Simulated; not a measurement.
# Cl8Ru6H, PBE: a self-consistent calculation at fixed positions

Program: an electronic-structure code (development build), plane waves with its own PAW datasets. The cell is a known structure type with other elements put in, at an estimated volume. It was generated, and needn't be a real material.

## Input

Lengths are in Å, energies in eV and positions fractional. Keys for the starting density, mixing and convergence are left out.

```yaml
crystal:
  lattice:
    - [0.0, 5.144913, 5.144913]
    - [5.144913, 0.0, 5.144913]
    - [5.144913, 5.144913, 0.0]
  atoms:
    - { symbol: Cl, position: [0.757, 0.243, 0.243] }
    - { symbol: Cl, position: [0.243, 0.757, 0.243] }
    - { symbol: Cl, position: [0.243, 0.757, 0.757] }
    - { symbol: Cl, position: [0.757, 0.243, 0.757] }
    - { symbol: Cl, position: [0.243, 0.243, 0.757] }
    - { symbol: Cl, position: [0.757, 0.757, 0.243] }
    - { symbol: Cl, position: [0.25, 0.25, 0.25] }
    - { symbol: Cl, position: [0.75, 0.75, 0.75] }
    - { symbol: Ru, position: [0.5, 0.0, 0.0] }
    - { symbol: Ru, position: [0.5, 0.0, 0.5] }
    - { symbol: Ru, position: [0.0, 0.5, 0.5] }
    - { symbol: Ru, position: [0.0, 0.5, 0.0] }
    - { symbol: Ru, position: [0.5, 0.5, 0.0] }
    - { symbol: Ru, position: [0.0, 0.0, 0.5] }
    - { symbol: H, position: [0.0, 0.0, 0.0] }
kpoints:
  mp_grid: { grid: [3, 3, 3], shift: [0.0, 0.0, 0.0] }
magnetization:
  spin_polarized: false
scf:
  occupations: { method: fermi_dirac }
  lower_state_search: "off"
hamiltonian:
  pseudopotentials: { kind: paw }
  xc: pbe
basis:
  ecutwfc: 420
```

## Result

- Free energy: -43912.9893 eV per cell, -2927.5326 eV per atom (its zero depends on the PAW datasets)
- Energy extrapolated to zero smearing: -43912.5639 eV per cell
- Valence electrons: 153
- k-points at the start of the run: 4
- Spin: not polarised

Electrons near each atom are the smooth valence density's integral over a sphere (radii in Å: Cl 1.28, Ru 1.40, H 0.66). The spheres may overlap, only waves up to 11 Å⁻¹ are summed, and the values aren't ionic charges.

| Atom | Electrons |
|---|---|
| Cl 1 | 6.23 |
| Cl 2 | 6.23 |
| Cl 3 | 6.23 |
| Cl 4 | 6.23 |
| Cl 5 | 6.23 |
| Cl 6 | 6.23 |
| Cl 7 | 6.34 |
| Cl 8 | 6.34 |
| Ru 9 | 14.84 |
| Ru 10 | 14.84 |
| Ru 11 | 14.84 |
| Ru 12 | 14.84 |
| Ru 13 | 14.84 |
| Ru 14 | 14.84 |
| H 15 | 0.44 |

Long-wave Fourier components of the smooth valence density, as its integral over the cell times exp(-iG·r), in electrons:

| h k l | d, Å | Re | Im |
|---|---|---|---|
| 0 0 1 | 5.941 | 2.41 | 0.00 |
| 0 1 0 | 5.941 | 2.41 | 0.00 |
| 1 0 0 | 5.941 | 2.41 | 0.00 |
| 1 1 1 | 5.941 | 2.41 | 0.00 |
| 0 1 1 | 5.145 | -25.4 | 0.00 |
| 1 0 1 | 5.145 | -25.4 | 0.00 |
| 1 1 0 | 5.145 | -25.4 | 0.00 |
| 0 1 -1 | 3.638 | -21.6 | 0.00 |
| 1 0 -1 | 3.638 | -21.6 | 0.00 |
| 1 1 2 | 3.638 | -21.6 | 0.00 |
| 1 2 1 | 3.638 | -21.6 | 0.00 |
| 1 -1 0 | 3.638 | -21.6 | 0.00 |
| 2 1 1 | 3.638 | -21.6 | 0.00 |
| 0 1 2 | 3.103 | 0.30 | 0.00 |

This state isn't known to be the ground state.
